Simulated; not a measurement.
# GeCu3S4, PBE: a self-consistent calculation at fixed positions

Program: an electronic-structure code (development build), plane waves with its own PAW datasets. The cell is a known structure type with other elements put in, at an estimated volume. It was generated, and needn't be a real material.

## Input

Lengths are in Å, energies in eV and positions fractional. Keys for the starting density, mixing and convergence are left out.

```yaml
crystal:
  lattice:
    - [5.375262, 0.0, 0.0]
    - [0.0, 5.375262, 0.0]
    - [0.0, 0.0, 5.375262]
  atoms:
    - { symbol: Ge, position: [0.0, 0.0, 0.0] }
    - { symbol: Cu, position: [0.5, 0.0, 0.0] }
    - { symbol: Cu, position: [0.0, 0.5, 0.0] }
    - { symbol: Cu, position: [0.0, 0.0, 0.5] }
    - { symbol: S, position: [0.235, 0.235, 0.235] }
    - { symbol: S, position: [0.235, 0.765, 0.765] }
    - { symbol: S, position: [0.765, 0.765, 0.235] }
    - { symbol: S, position: [0.765, 0.235, 0.765] }
kpoints:
  mp_grid: { grid: [4, 4, 4], shift: [0.0, 0.0, 0.0] }
magnetization:
  spin_polarized: false
scf:
  occupations: { method: fermi_dirac }
  lower_state_search: "off"
hamiltonian:
  pseudopotentials: { kind: paw }
  xc: pbe
basis:
  ecutwfc: 420
```

## Result

- Free energy: -27779.4770 eV per cell, -3472.4346 eV per atom (its zero depends on the PAW datasets)
- Energy extrapolated to zero smearing: -27779.4044 eV per cell
- Valence electrons: 95
- k-points at the start of the run: 10
- Spin: not polarised

Electrons near each atom are the smooth valence density's integral over a sphere (radii in Å: Ge 1.40, Cu 1.40, S 1.32). The spheres may overlap, only waves up to 11 Å⁻¹ are summed, and the values aren't ionic charges.

| Atom | Electrons |
|---|---|
| Ge 1 | 13.77 |
| Cu 2 | 18.95 |
| Cu 3 | 18.95 |
| Cu 4 | 18.95 |
| S 5 | 5.53 |
| S 6 | 5.53 |
| S 7 | 5.53 |
| S 8 | 5.53 |

Long-wave Fourier components of the smooth valence density, as its integral over the cell times exp(-iG·r), in electrons:

| h k l | d, Å | Re | Im |
|---|---|---|---|
| 0 0 1 | 5.375 | 31.1 | 0.00 |
| 0 1 0 | 5.375 | 31.1 | 0.00 |
| 1 0 0 | 5.375 | 31.1 | 0.00 |
| 0 1 1 | 3.801 | -5.08 | 0.00 |
| 0 1 -1 | 3.801 | -5.08 | 0.00 |
| 1 0 1 | 3.801 | -5.08 | 0.00 |
| 1 0 -1 | 3.801 | -5.08 | 0.00 |
| 1 1 0 | 3.801 | -5.08 | 0.00 |
| 1 -1 0 | 3.801 | -5.08 | 0.00 |
| 1 1 1 | 3.103 | -34.5 | 10.9 |
| 1 1 -1 | 3.103 | -34.5 | -10.9 |
| 1 -1 1 | 3.103 | -34.5 | -10.9 |
| 1 -1 -1 | 3.103 | -34.5 | 10.9 |
| 0 0 2 | 2.688 | 42.2 | 0.00 |

This state isn't known to be the ground state.
